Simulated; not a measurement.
# V4Fe4, PBE: a self-consistent calculation at fixed positions

Program: an electronic-structure code (development build), plane waves with its own PAW datasets. The cell is disordered. It was generated, and needn't be a real material.

## Input

Lengths are in Å, energies in eV and positions fractional. Keys for the starting density, mixing and convergence are left out.

```yaml
crystal:
  lattice:
    - [4.891029, 0.855462, 0.08729]
    - [-0.323014, 4.615961, -1.102493]
    - [0.461075, 0.559327, 4.822146]
  atoms:
    - { symbol: V, position: [0.506738, 0.107, 0.319382] }
    - { symbol: V, position: [0.277469, 0.645787, 0.331191] }
    - { symbol: V, position: [0.227699, 0.373241, 0.773269] }
    - { symbol: V, position: [0.39503, 0.866664, 0.853342] }
    - { symbol: Fe, position: [0.670391, 0.396035, 0.96404] }
    - { symbol: Fe, position: [0.042941, 0.218739, 0.212942] }
    - { symbol: Fe, position: [0.708113, 0.522756, 0.515745] }
    - { symbol: Fe, position: [0.921673, 0.780724, 0.031878] }
kpoints:
  mp_grid: { grid: [4, 4, 4], shift: [0.5, 0.0, 0.0] }
magnetization:
  spin_polarized: false
scf:
  occupations: { method: fermi_dirac }
  lower_state_search: "off"
hamiltonian:
  pseudopotentials: { kind: paw }
  xc: pbe
basis:
  ecutwfc: 420
```

## Result

- Free energy: -29568.1939 eV per cell, -3696.0242 eV per atom (its zero depends on the PAW datasets)
- Energy extrapolated to zero smearing: -29567.9564 eV per cell
- Valence electrons: 116
- k-points at the start of the run: 32
- Spin: not polarised

Electrons near each atom are the smooth valence density's integral over a sphere (radii in Å: V 1.40, Fe 1.40). The spheres may overlap, only waves up to 11 Å⁻¹ are summed, and the values aren't ionic charges.

| Atom | Electrons |
|---|---|
| V 1 | 12.46 |
| V 2 | 12.37 |
| V 3 | 12.43 |
| V 4 | 12.43 |
| Fe 5 | 16.01 |
| Fe 6 | 16.08 |
| Fe 7 | 15.94 |
| Fe 8 | 15.90 |

Long-wave Fourier components of the smooth valence density, as the integral over the cell of the density times exp(-iG·r), in electrons:

| h k l | d, Å | Re | Im |
|---|---|---|---|
| 1 0 0 | 4.891 | -4.26 | 1.09 |
| 0 0 1 | 4.788 | 14.8 | -11.7 |
| 0 1 0 | 4.689 | -17.7 | -4.31 |
| 1 0 1 | 3.698 | 11.9 | -7.22 |
| 0 1 -1 | 3.610 | 13.8 | 11.6 |
| 1 1 0 | 3.596 | 1.46 | -11.3 |
| 1 -1 0 | 3.207 | -0.35 | -11.5 |
| 1 0 -1 | 3.199 | 10.7 | 12.8 |
| 0 1 1 | 3.139 | 2.08 | -6.84 |
| 1 -1 1 | 2.933 | 8.19 | -2.85 |
| 1 1 -1 | 2.876 | -0.16 | 9.89 |
| 1 1 1 | 2.875 | 5.99 | 2.61 |
| 1 -1 -1 | 2.458 | -1.63 | -7.73 |
| 2 0 0 | 2.446 | -4.44 | -3.51 |

This state isn't known to be the ground state. Spin polarisation was switched off, and a magnetic state may lie much lower.
